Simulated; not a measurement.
# Mg4Ru4Eu4, BLYP: a self-consistent calculation at fixed positions

Program: an electronic-structure code (development build), plane waves with its own PAW datasets. The cell is a known structure type with other elements put in, then strained and with its atoms displaced. It was generated, and needn't be a real material.

## Input

Lengths are in Å, energies in eV and positions fractional. Keys for the starting density, mixing and convergence are left out.

```yaml
crystal:
  lattice:
    - [7.429204, -0.116131, 0.061173]
    - [-0.067824, 4.417259, -0.003317]
    - [0.070296, -0.006526, 8.26586]
  atoms:
    - { symbol: Mg, position: [0.131493, 0.258349, 0.060357] }
    - { symbol: Mg, position: [0.352257, 0.74904, 0.572713] }
    - { symbol: Mg, position: [0.637143, 0.262915, 0.430294] }
    - { symbol: Mg, position: [0.859792, 0.742476, 0.939942] }
    - { symbol: Ru, position: [0.284947, 0.232742, 0.374437] }
    - { symbol: Ru, position: [0.200075, 0.723438, 0.90288] }
    - { symbol: Ru, position: [0.75174, 0.233114, 0.112126] }
    - { symbol: Ru, position: [0.725319, 0.731792, 0.63217] }
    - { symbol: Eu, position: [0.027933, 0.255588, 0.6772] }
    - { symbol: Eu, position: [0.467874, 0.725013, 0.173] }
    - { symbol: Eu, position: [0.516761, 0.263415, 0.805172] }
    - { symbol: Eu, position: [0.976624, 0.739326, 0.321022] }
kpoints:
  mp_grid: { grid: [3, 4, 2], shift: [0.5, 0.0, 0.0] }
magnetization:
  spin_polarized: false
scf:
  occupations: { method: fermi_dirac }
  lower_state_search: "off"
hamiltonian:
  pseudopotentials: { kind: paw }
  xc: blyp
basis:
  ecutwfc: 420
```

## Result

- Free energy: -66403.7166 eV per cell, -5533.6430 eV per atom (its zero depends on the PAW datasets)
- Energy extrapolated to zero smearing: -66402.7230 eV per cell
- Valence electrons: 172
- k-points at the start of the run: 14
- Spin: not polarised

Electrons near each atom are the smooth valence density's integral over a sphere (radii in Å: Mg 1.40, Ru 1.40, Eu 1.40). The spheres may overlap, only waves up to 11 Å⁻¹ are summed, and the values aren't ionic charges.

| Atom | Electrons |
|---|---|
| Mg 1 | 9.22 |
| Mg 2 | 9.09 |
| Mg 3 | 9.13 |
| Mg 4 | 9.21 |
| Ru 5 | 15.07 |
| Ru 6 | 15.15 |
| Ru 7 | 15.06 |
| Ru 8 | 15.07 |
| Eu 9 | 14.77 |
| Eu 10 | 14.79 |
| Eu 11 | 14.79 |
| Eu 12 | 14.74 |

Long-wave Fourier components of the smooth valence density, as its integral over the cell times exp(-iG·r), in electrons:

| h k l | d, Å | Re | Im |
|---|---|---|---|
| 0 0 1 | 8.265 | 2.51 | 0.24 |
| 1 0 0 | 7.426 | -0.20 | -1.05 |
| 1 0 1 | 5.570 | 2.82 | 1.81 |
| 1 0 -1 | 5.478 | 6.73 | -1.78 |
| 0 1 0 | 4.416 | -6.79 | -0.22 |
| 0 0 2 | 4.133 | -4.41 | -3.16 |
| 0 1 -1 | 3.897 | 0.33 | 5.17 |
| 0 1 1 | 3.893 | -3.22 | 0.00 |
| 1 -1 0 | 3.848 | 0.87 | -4.26 |
| 1 1 0 | 3.745 | 0.80 | 4.82 |
| 2 0 0 | 3.713 | -4.58 | -4.04 |
| 1 0 2 | 3.637 | 24.6 | 1.73 |
| 1 0 -2 | 3.586 | -16.7 | -5.91 |
| 1 -1 1 | 3.501 | -14.1 | 6.35 |

This state isn't known to be the ground state.
